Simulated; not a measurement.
# O2S6Na6P2, a composed functional: a self-consistent calculation at fixed positions

Program: an electronic-structure code (development build), plane waves with its own PAW datasets. The cell matches entry 1533013 of the Crystallography Open Database, at 1.009 times its volume per atom.

## Input

Lengths are in Å, energies in eV and positions fractional. Keys for the starting density, mixing and convergence are left out.

```yaml
crystal:
  lattice:
    - [4.769803, 5.790818, 0.0]
    - [4.769803, -5.790818, 0.0]
    - [0.0, 0.0, -5.950455]
  atoms:
    - { symbol: O, position: [0.803, 0.197, 0.3886] }
    - { symbol: O, position: [0.197, 0.803, 0.8886] }
    - { symbol: S, position: [0.6191, 0.3809, 0.7279] }
    - { symbol: S, position: [0.3809, 0.6191, 0.2279] }
    - { symbol: Na, position: [0.315, 0.0834, 0.7505] }
    - { symbol: Na, position: [0.685, 0.9166, 0.2505] }
    - { symbol: Na, position: [0.9166, 0.685, 0.7505] }
    - { symbol: Na, position: [0.0834, 0.315, 0.2505] }
    - { symbol: S, position: [0.6894, 0.9548, 0.7747] }
    - { symbol: S, position: [0.3106, 0.0452, 0.2747] }
    - { symbol: S, position: [0.0452, 0.3106, 0.7747] }
    - { symbol: S, position: [0.9548, 0.6894, 0.2747] }
    - { symbol: P, position: [0.794, 0.206, 0.645] }
    - { symbol: P, position: [0.206, 0.794, 0.145] }
    - { symbol: Na, position: [0.3684, 0.6316, 0.7062] }
    - { symbol: Na, position: [0.6316, 0.3684, 0.2062] }
kpoints:
  mp_grid: { grid: [3, 3, 3], shift: [0.5, 0.5, 0.5] }
magnetization:
  spin_polarized: false
scf:
  occupations: { method: fermi_dirac }
  lower_state_search: "off"
hamiltonian:
  pseudopotentials: { kind: paw }
  xc: { exchange: r2scan, correlation: pbesol }
basis:
  ecutwfc: 500
```

## Result

- Free energy: -17075.2923 eV per cell, -1067.2058 eV per atom (its zero depends on the PAW datasets)
- Energy extrapolated to zero smearing: -17075.2923 eV per cell
- Valence electrons: 112
- k-points at the start of the run: 8
- Spin: not polarised

Electrons near each atom are the smooth valence density's integral over a sphere (radii in Å: O 0.95, S 1.32, Na 1.40, P 1.39). The spheres may overlap, only waves up to 11 Å⁻¹ are summed, and the values aren't ionic charges.

| Atom | Electrons |
|---|---|
| O 1 | 5.95 |
| O 2 | 5.95 |
| S 3 | 5.50 |
| S 4 | 5.50 |
| Na 5 | 8.28 |
| Na 6 | 8.28 |
| Na 7 | 8.28 |
| Na 8 | 8.28 |
| S 9 | 5.51 |
| S 10 | 5.51 |
| S 11 | 5.51 |
| S 12 | 5.51 |
| P 13 | 6.60 |
| P 14 | 6.60 |
| Na 15 | 8.25 |
| Na 16 | 8.25 |

Long-wave Fourier components of the smooth valence density, as the integral over the cell of the density times exp(-iG·r), in electrons:

| h k l | d, Å | Re | Im |
|---|---|---|---|
| 0 1 0 | 7.363 | 1.09 | 0.00 |
| 1 0 0 | 7.363 | 1.09 | 0.00 |
| 1 -1 0 | 5.791 | -13.9 | 0.00 |
| 1 1 0 | 4.770 | 5.56 | 0.00 |
| 0 1 1 | 4.628 | -7.76 | 8.26 |
| 0 1 -1 | 4.628 | 7.76 | 8.26 |
| 1 0 1 | 4.628 | 7.76 | -8.26 |
| 1 0 -1 | 4.628 | -7.76 | -8.26 |
| 1 -1 1 | 4.150 | 9.59 | -7.27 |
| 1 -1 -1 | 4.150 | -9.59 | -7.27 |
| 0 2 0 | 3.682 | -14.1 | 0.00 |
| 2 0 0 | 3.682 | -14.1 | 0.00 |
| 1 -2 0 | 3.579 | -5.88 | 0.00 |
| 2 -1 0 | 3.579 | -5.88 | 0.00 |

This state isn't known to be the ground state.
